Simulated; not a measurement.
# InAg2, r2SCAN: a self-consistent calculation at fixed positions

Program: an electronic-structure code (development build), plane waves with its own PAW datasets. The cell is a crystal's, with a point defect. It was generated, and needn't be a real material.

## Input

Lengths are in Å, energies in eV and positions fractional. Keys for the starting density, mixing and convergence are left out.

```yaml
crystal:
  lattice:
    - [-0.046614, 3.486148, 3.385258]
    - [3.332996, 0.050081, 3.288563]
    - [3.388953, 3.445411, -0.005876]
  atoms:
    - { symbol: In, position: [0.006293, 0.024342, 0.960241] }
    - { symbol: Ag, position: [0.279426, 0.218264, 0.215012] }
    - { symbol: Ag, position: [0.710311, 0.755954, 0.775841] }
kpoints:
  mp_grid: { grid: [5, 5, 5], shift: [0.5, 0.5, 0.0] }
magnetization:
  spin_polarized: false
scf:
  occupations: { method: cold, width: 0.1722 }
  lower_state_search: "off"
hamiltonian:
  pseudopotentials: { kind: paw }
  xc: r2scan
basis:
  ecutwfc: 500
```

## Result

- Free energy: -20818.9426 eV per cell, -6939.6475 eV per atom (its zero depends on the PAW datasets)
- Energy extrapolated to zero smearing: -20818.9411 eV per cell
- Valence electrons: 51
- k-points at the start of the run: 63
- Spin: not polarised

Electrons near each atom are the smooth valence density's integral over a sphere (radii in Å: In 1.40, Ag 1.40). The spheres may overlap, only waves up to 11 Å⁻¹ are summed, and the values aren't ionic charges.

| Atom | Electrons |
|---|---|
| In 1 | 11.42 |
| Ag 2 | 17.96 |
| Ag 3 | 17.97 |

Long-wave Fourier components of the smooth valence density, as the integral over the cell of the density times exp(-iG·r), in electrons:

| h k l | d, Å | Re | Im |
|---|---|---|---|
| 1 0 0 | 3.983 | 2.78 | -0.58 |
| 0 0 1 | 3.920 | 14.5 | 2.43 |
| 1 1 1 | 3.909 | 6.38 | 0.13 |
| 0 1 0 | 3.833 | 12.3 | -1.10 |
| 1 0 1 | 3.440 | -19.3 | 0.09 |
| 0 1 1 | 3.383 | -17.6 | -2.05 |
| 1 1 0 | 3.338 | -18.7 | -4.65 |
| 2 1 1 | 2.428 | 26.7 | 3.73 |
| 1 1 2 | 2.416 | 25.6 | 5.25 |
| 1 0 -1 | 2.413 | 25.0 | -1.66 |
| 1 -1 0 | 2.408 | 25.7 | -0.28 |
| 0 1 -1 | 2.364 | 25.9 | -1.25 |
| 1 2 1 | 2.341 | 25.2 | 3.83 |
| 2 0 1 | 2.085 | 9.17 | 1.26 |

This state isn't known to be the ground state.
